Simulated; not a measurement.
# O2Cs2Ti2, PBE: a self-consistent calculation at fixed positions

Program: an electronic-structure code (development build), plane waves with its own PAW datasets. The cell is a known structure type with other elements put in, at an estimated volume. It was generated, and needn't be a real material.

## Input

Lengths are in Å, energies in eV and positions fractional. Keys for the starting density, mixing and convergence are left out.

```yaml
crystal:
  lattice:
    - [-5.09098409, 0.0, 0.0]
    - [0.0, 0.0, 5.9047808]
    - [0.0, 5.12401597, 2.9523909]
  atoms:
    - { symbol: O, position: [0.75, 0.1337, 0.7342] }
    - { symbol: O, position: [0.25, 0.8679, 0.2658] }
    - { symbol: Cs, position: [0.75, 0.6725, 0.655] }
    - { symbol: Cs, position: [0.25, 0.3275, 0.345] }
    - { symbol: Ti, position: [0.0, 0.0062, 0.0], spin: 1, spin_axis: [1.0, 0.0, 0.0] }
    - { symbol: Ti, position: [0.5, 0.0062, 0.0], spin: 1, spin_axis: [-0.5, 0.86602, 0.0] }
kpoints:
  mp_grid: { grid: [4, 4, 4], shift: [0.5, 0.0, 0.0] }
magnetization:
  noncollinear: true
  spin_orbit: false
scf:
  occupations: { method: methfessel_paxton, width: 0.1891 }
hamiltonian:
  pseudopotentials: { kind: paw }
  xc: pbe
basis:
  ecutwfc: 420
```

## Result

- Free energy: -17476.8216 eV per cell, -2912.8036 eV per atom (its zero depends on the PAW datasets)
- Energy extrapolated to zero smearing: -17476.8264 eV per cell
- Valence electrons: 54
- k-points at the start of the run: 14
- Spin: spinor wavefunctions
- Total spin moment of the cell: about (0.0, 0.0, 0.0) μB

Electrons near each atom are the smooth valence density's integral over a sphere (radii in Å: O 0.95, Cs 1.40, Ti 1.40). The spheres may overlap, only waves up to 11 Å⁻¹ are summed, and the values aren't ionic charges. The spin moments are the program's own, under a smooth weight round each atom that overlaps its neighbours', so an atom can show some of a neighbour's spin and they needn't add up to the total.

| Atom | Electrons | Spin moment (x, y, z), μB |
|---|---|---|
| O 1 | 5.74 | 0.00, 0.00, 0.00 |
| O 2 | 5.74 | 0.00, 0.00, 0.00 |
| Cs 3 | 6.72 | 0.00, 0.00, 0.00 |
| Cs 4 | 6.72 | 0.00, 0.00, 0.00 |
| Ti 5 | 11.61 | 0.40, -0.23, 0.00 |
| Ti 6 | 11.61 | -0.40, 0.23, 0.00 |

Long-wave Fourier components of the smooth valence density, as its integral over the cell times exp(-iG·r), in electrons:

| h k l | d, Å | Re | Im |
|---|---|---|---|
| 0 0 1 | 5.124 | 12.0 | 0.00 |
| 0 1 0 | 5.116 | 21.5 | -0.81 |
| 0 1 1 | 5.116 | 21.5 | -0.81 |
| 1 0 1 | 3.611 | -16.5 | 0.00 |
| 1 0 -1 | 3.611 | 16.5 | 0.00 |
| 1 1 1 | 3.609 | -0.11 | 0.03 |
| 1 -1 -1 | 3.609 | 0.11 | 0.03 |
| 1 1 0 | 3.609 | 0.11 | -0.03 |
| 1 -1 0 | 3.609 | -0.11 | -0.03 |
| 0 1 2 | 2.957 | 13.1 | -0.54 |
| 0 1 -1 | 2.957 | 13.1 | -0.54 |
| 0 2 1 | 2.952 | 29.0 | -1.20 |
| 0 0 2 | 2.562 | 3.68 | 0.00 |
| 0 2 0 | 2.558 | 9.71 | -0.99 |

This state isn't known to be the ground state.
